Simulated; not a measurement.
# Sc2Se2, a composed functional: a self-consistent calculation at fixed positions

Program: an electronic-structure code (development build), plane waves with its own PAW datasets. The cell is a known structure type with other elements put in, then strained and with its atoms displaced. It was generated, and needn't be a real material.

## Input

Lengths are in Å, energies in eV and positions fractional. Keys for the starting density, mixing and convergence are left out.

```yaml
crystal:
  lattice:
    - [1.824388, 3.183092, -0.048717]
    - [-1.839168, 3.191626, -0.069976]
    - [0.037154, -0.119764, 6.318811]
  atoms:
    - { symbol: Sc, position: [0.980296, 0.039218, 0.997261] }
    - { symbol: Sc, position: [0.979281, 0.008612, 0.501008] }
    - { symbol: Se, position: [0.342044, 0.278312, 0.235831] }
    - { symbol: Se, position: [0.658226, 0.636996, 0.771495] }
kpoints:
  mp_grid: { grid: [6, 6, 3], shift: [0.0, 0.0, 0.5] }
magnetization:
  spin_polarized: false
scf:
  occupations: { method: gaussian, width: 0.2921 }
  lower_state_search: "off"
hamiltonian:
  pseudopotentials: { kind: paw }
  xc: { exchange: r2scan, correlation: pbesol }
basis:
  ecutwfc: 500
```

## Result

- Free energy: -15262.8588 eV per cell, -3815.7147 eV per atom (its zero depends on the PAW datasets)
- Energy extrapolated to zero smearing: -15262.8172 eV per cell
- Valence electrons: 54
- k-points at the start of the run: 56
- Spin: not polarised

Electrons near each atom are the smooth valence density's integral over a sphere (radii in Å: Sc 1.40, Se 1.40). The spheres may overlap, only waves up to 11 Å⁻¹ are summed, and the values aren't ionic charges.

| Atom | Electrons |
|---|---|
| Sc 1 | 9.99 |
| Sc 2 | 9.69 |
| Se 3 | 15.48 |
| Se 4 | 15.49 |

Long-wave Fourier components of the smooth valence density, as the integral over the cell of the density times exp(-iG·r), in electrons:

| h k l | d, Å | Re | Im |
|---|---|---|---|
| 0 0 1 | 6.315 | 3.27 | 0.15 |
| 1 1 0 | 3.186 | 1.89 | -3.47 |
| 0 1 0 | 3.182 | 3.79 | -4.62 |
| 1 0 0 | 3.170 | 0.86 | 1.72 |
| 0 0 2 | 3.158 | -8.95 | 1.18 |
| 1 1 -1 | 2.888 | -18.6 | -6.90 |
| 0 1 -1 | 2.875 | 17.2 | 3.85 |
| 1 0 -1 | 2.843 | 16.4 | 0.16 |
| 1 0 1 | 2.823 | -18.8 | 0.56 |
| 0 1 1 | 2.809 | -19.3 | -5.80 |
| 1 1 1 | 2.802 | 16.0 | 2.92 |
| 1 1 -2 | 2.286 | 14.9 | 1.39 |
| 0 1 -2 | 2.274 | 19.8 | 1.85 |
| 1 0 -2 | 2.247 | 21.9 | 1.67 |

This state isn't known to be the ground state.
